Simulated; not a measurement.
# O4CaGeEu2, BLYP: a self-consistent calculation at fixed positions

Program: an electronic-structure code (development build), plane waves with its own PAW datasets. The cell is a known structure type with other elements put in, at an estimated volume. It was generated, and needn't be a real material.

## Input

Lengths are in Å, energies in eV and positions fractional. Keys for the starting density, mixing and convergence are left out.

```yaml
crystal:
  lattice:
    - [-2.91730346, 2.91730346, 3.74238852]
    - [2.91730346, -2.91730346, 3.74238852]
    - [2.91730346, 2.91730346, -3.74238852]
  atoms:
    - { symbol: O, position: [0.348, 0.348, 0.398] }
    - { symbol: O, position: [0.652, 0.05, 0.0] }
    - { symbol: O, position: [0.95, 0.95, 0.602] }
    - { symbol: O, position: [0.05, 0.652, 0.0] }
    - { symbol: Ca, position: [0.5, 0.5, 0.0] }
    - { symbol: Ge, position: [0.0, 0.0, 0.0] }
    - { symbol: Eu, position: [0.75, 0.25, 0.5] }
    - { symbol: Eu, position: [0.25, 0.75, 0.5] }
kpoints:
  mp_grid: { grid: [4, 4, 4], shift: [0.5, 0.5, 0.5] }
magnetization:
  spin_polarized: false
scf:
  occupations: { method: fermi_dirac }
  lower_state_search: "off"
hamiltonian:
  pseudopotentials: { kind: paw }
  xc: blyp
basis:
  ecutwfc: 420
```

## Result

- Free energy: -25973.2860 eV per cell, -3246.6607 eV per atom (its zero depends on the PAW datasets)
- Energy extrapolated to zero smearing: -25972.7449 eV per cell
- Valence electrons: 82
- k-points at the start of the run: 11
- Spin: not polarised

Electrons near each atom are the smooth valence density's integral over a sphere (radii in Å: O 0.95, Ca 1.40, Ge 1.40, Eu 1.40). The spheres may overlap, only waves up to 11 Å⁻¹ are summed, and the values aren't ionic charges.

| Atom | Electrons |
|---|---|
| O 1 | 5.71 |
| O 2 | 5.71 |
| O 3 | 5.71 |
| O 4 | 5.71 |
| Ca 5 | 8.43 |
| Ge 6 | 13.42 |
| Eu 7 | 15.07 |
| Eu 8 | 15.07 |

Long-wave Fourier components of the smooth valence density, as its integral over the cell times exp(-iG·r), in electrons:

| h k l | d, Å | Re | Im |
|---|---|---|---|
| 0 1 0 | 4.602 | 8.20 | 0.00 |
| 0 1 -1 | 4.602 | 8.20 | 0.00 |
| 1 0 0 | 4.602 | 8.20 | 0.00 |
| 1 0 -1 | 4.602 | 8.20 | 0.00 |
| 1 -1 0 | 4.126 | -4.28 | 0.00 |
| 0 0 1 | 4.126 | -4.28 | 0.00 |
| 1 1 -1 | 3.742 | -11.7 | 0.00 |
| 1 -1 -1 | 2.917 | 19.6 | 0.00 |
| 1 -1 1 | 2.917 | 19.6 | 0.00 |
| 0 2 -1 | 2.772 | 32.0 | -14.8 |
| 1 1 0 | 2.772 | 32.0 | 14.8 |
| 1 1 -2 | 2.772 | 32.0 | 14.8 |
| 2 0 -1 | 2.772 | 32.0 | -14.8 |
| 0 1 1 | 2.464 | 1.56 | 7.10 |

A later search on this cell and these settings reached a state 10 meV per atom lower, so the state above isn't the ground state.
